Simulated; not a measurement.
# H2, PBE: a self-consistent calculation at fixed positions

Program: an electronic-structure code (development build), plane waves with its own PAW datasets. The cell is a crystal's, with a point defect. It was generated, and needn't be a real material.

## Input

Lengths are in Å, energies in eV and positions fractional. Keys for the starting density, mixing and convergence are left out.

```yaml
crystal:
  lattice:
    - [-2.008569, 1.938694, 2.457051]
    - [1.95263, -1.997537, 2.459418]
    - [2.010869, 1.999836, -2.505014]
  atoms:
    - { symbol: H, position: [0.689092, 0.197594, 0.445353] }
    - { symbol: H, position: [0.24601, 0.73953, 0.502739] }
kpoints:
  mp_grid: { grid: [6, 6, 6], shift: [0.0, 0.0, 0.5] }
magnetization:
  spin_polarized: false
scf:
  occupations: { method: methfessel_paxton, width: 0.0115 }
  lower_state_search: "off"
hamiltonian:
  pseudopotentials: { kind: paw }
  xc: pbe
basis:
  ecutwfc: 420
```

## Result

- Free energy: -26.8115 eV per cell, -13.4058 eV per atom (its zero depends on the PAW datasets)
- Energy extrapolated to zero smearing: -26.8115 eV per cell
- Valence electrons: 2
- k-points at the start of the run: 108
- Spin: not polarised

Electrons near each atom are the smooth valence density's integral over a sphere (radii in Å: H 0.66). The spheres may overlap, only waves up to 11 Å⁻¹ are summed, and the values aren't ionic charges.

| Atom | Electrons |
|---|---|
| H 1 | 0.38 |
| H 2 | 0.38 |

Long-wave Fourier components of the smooth valence density, as its integral over the cell times exp(-iG·r), in electrons:

| h k l | d, Å | Re | Im |
|---|---|---|---|
| 0 1 -1 | 3.110 | 0.04 | 0.00 |
| 0 1 0 | 3.051 | 0.18 | 0.04 |
| 1 0 0 | 3.037 | -0.23 | -0.05 |
| 0 0 1 | 2.794 | -0.92 | -0.15 |
| 1 -1 0 | 2.792 | -0.95 | -0.01 |
| 1 1 -1 | 2.457 | -0.71 | -0.17 |
| 1 -1 -1 | 1.981 | 0.55 | -0.09 |
| 1 -1 1 | 1.969 | 0.54 | 0.09 |
| 1 1 -2 | 1.876 | 0.48 | 0.04 |
| 0 2 -1 | 1.845 | 0.46 | 0.11 |
| 2 0 -1 | 1.844 | 0.45 | 0.11 |
| 1 1 0 | 1.815 | 0.40 | 0.17 |
| 1 0 -2 | 1.683 | 0.07 | -0.01 |
| 0 1 -2 | 1.677 | -0.09 | 0.01 |

This state isn't known to be the ground state.
